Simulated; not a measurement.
# Co3S2Sn2, PBE with spin-orbit coupling: a self-consistent calculation at fixed positions

Program: an electronic-structure code (development build), plane waves with its own PAW datasets. The cell is strained, with displaced atoms. It was generated, and needn't be a real material.

## Input

Lengths are in Å, energies in eV and positions fractional. Keys for the starting density, mixing and convergence are left out.

```yaml
crystal:
  lattice:
    - [2.66786, 4.741415, -0.069762]
    - [-2.614747, 4.71075, -0.098788]
    - [0.006003, -3.230201, 4.385473]
  atoms:
    - { symbol: Co, position: [0.007785, 0.029039, 0.502729], spin: 3, spin_axis: [0.49033, 0.87144, -0.01282] }
    - { symbol: Co, position: [0.510108, 0.999033, 0.484182], spin: 3, spin_axis: [0.49033, 0.87144, -0.01282] }
    - { symbol: Co, position: [0.035942, 0.485729, 0.514386], spin: 3, spin_axis: [0.49033, 0.87144, -0.01282] }
    - { symbol: S, position: [0.301457, 0.344406, 0.881178] }
    - { symbol: S, position: [0.664923, 0.711524, 0.107763] }
    - { symbol: Sn, position: [0.514863, 0.443779, 0.547313] }
    - { symbol: Sn, position: [0.026937, 0.988901, 0.019094] }
kpoints:
  mp_grid: { grid: [4, 4, 4], shift: [0.5, 0.5, 0.0] }
magnetization:
  noncollinear: true
  spin_orbit: true
scf:
  occupations: { method: fermi_dirac, width: 0.1429 }
hamiltonian:
  pseudopotentials: { kind: paw_fr }
  xc: pbe
basis:
  ecutwfc: 420
```

## Result

- Free energy: -29235.9271 eV per cell, -4176.5610 eV per atom (its zero depends on the PAW datasets)
- Energy extrapolated to zero smearing: -29235.7578 eV per cell
- Valence electrons: 91
- k-points at the start of the run: 64
- Spin: spinor wavefunctions, with every site's spin moment under 0.01 μB

Electrons near each atom are the smooth valence density's integral over a sphere (radii in Å: Co 1.39, S 1.32, Sn 1.40). The spheres may overlap, only waves up to 11 Å⁻¹ are summed, and the values aren't ionic charges.

| Atom | Electrons |
|---|---|
| Co 1 | 16.84 |
| Co 2 | 17.36 |
| Co 3 | 17.30 |
| S 4 | 5.62 |
| S 5 | 5.58 |
| Sn 6 | 12.61 |
| Sn 7 | 12.35 |

Long-wave Fourier components of the smooth valence density, as its integral over the cell times exp(-iG·r), in electrons:

| h k l | d, Å | Re | Im |
|---|---|---|---|
| 1 1 -1 | 4.491 | 16.3 | -5.23 |
| 1 0 0 | 4.353 | 10.8 | -4.20 |
| 0 0 1 | 4.327 | -37.2 | 2.12 |
| 0 1 0 | 4.289 | 11.8 | -6.21 |
| 0 1 -1 | 3.796 | -2.99 | 15.2 |
| 1 0 -1 | 3.785 | -1.29 | 1.10 |
| 1 1 0 | 3.755 | 0.07 | 1.36 |
| 1 1 -2 | 2.721 | 3.10 | 6.49 |
| 2 1 -1 | 2.719 | 6.14 | 4.74 |
| 1 2 -1 | 2.691 | 4.41 | 7.65 |
| 1 0 1 | 2.648 | 3.57 | 0.32 |
| 1 -1 0 | 2.641 | 6.03 | 2.40 |
| 0 1 1 | 2.616 | 3.98 | 1.04 |
| 2 1 -2 | 2.329 | 13.1 | -8.75 |

This state isn't known to be the ground state.
